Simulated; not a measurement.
# Ba2Si2Zn2, PBE: a self-consistent calculation at fixed positions

Program: an electronic-structure code (development build), plane waves with its own PAW datasets. The cell is strained, with displaced atoms. It was generated, and needn't be a real material.

## Input

Lengths are in Å, energies in eV and positions fractional. Keys for the starting density, mixing and convergence are left out.

```yaml
crystal:
  lattice:
    - [2.263121, 3.785077, 0.01575]
    - [-2.052311, 3.663366, -0.122375]
    - [0.30487, -0.135875, 9.713898]
  atoms:
    - { symbol: Ba, position: [0.962133, 0.036041, 0.989159] }
    - { symbol: Ba, position: [0.016184, 0.041701, 0.478184] }
    - { symbol: Si, position: [0.33733, 0.302367, 0.24815] }
    - { symbol: Si, position: [0.665565, 0.677196, 0.765477] }
    - { symbol: Zn, position: [0.32242, 0.339021, 0.764621] }
    - { symbol: Zn, position: [0.642696, 0.675349, 0.275052] }
kpoints:
  mp_grid: { grid: [5, 5, 2], shift: [0.5, 0.5, 0.0] }
magnetization:
  spin_polarized: false
scf:
  occupations: { method: fermi_dirac }
  lower_state_search: "off"
hamiltonian:
  pseudopotentials: { kind: paw }
  xc: pbe
basis:
  ecutwfc: 420
```

## Result

- Free energy: -19810.4747 eV per cell, -3301.7458 eV per atom (its zero depends on the PAW datasets)
- Energy extrapolated to zero smearing: -19810.4433 eV per cell
- Valence electrons: 52
- k-points at the start of the run: 26
- Spin: not polarised

Electrons near each atom are the smooth valence density's integral over a sphere (radii in Å: Ba 1.40, Si 1.40, Zn 1.40). The spheres may overlap, only waves up to 11 Å⁻¹ are summed, and the values aren't ionic charges.

| Atom | Electrons |
|---|---|
| Ba 1 | 7.40 |
| Ba 2 | 7.42 |
| Si 3 | 3.32 |
| Si 4 | 3.29 |
| Zn 5 | 11.37 |
| Zn 6 | 11.44 |

Long-wave Fourier components of the smooth valence density, as the integral over the cell of the density times exp(-iG·r), in electrons:

| h k l | d, Å | Re | Im |
|---|---|---|---|
| 0 0 1 | 9.696 | -0.29 | -0.53 |
| 0 0 2 | 4.848 | -12.8 | 8.15 |
| 1 0 0 | 3.822 | -2.36 | -0.42 |
| 1 1 0 | 3.719 | -1.74 | -2.35 |
| 0 1 0 | 3.635 | -1.38 | -1.94 |
| 1 0 1 | 3.607 | 12.6 | 1.14 |
| 1 1 -1 | 3.509 | 13.9 | 4.67 |
| 1 0 -1 | 3.506 | -11.9 | -1.65 |
| 0 1 -1 | 3.484 | -12.4 | -0.50 |
| 1 1 1 | 3.436 | -13.1 | 2.29 |
| 0 1 1 | 3.328 | 12.8 | -2.88 |
| 0 0 3 | 3.232 | 1.46 | -1.33 |
| 1 0 2 | 3.064 | 15.9 | 0.66 |
| 0 1 -2 | 3.011 | 16.3 | -0.88 |

This state isn't known to be the ground state.
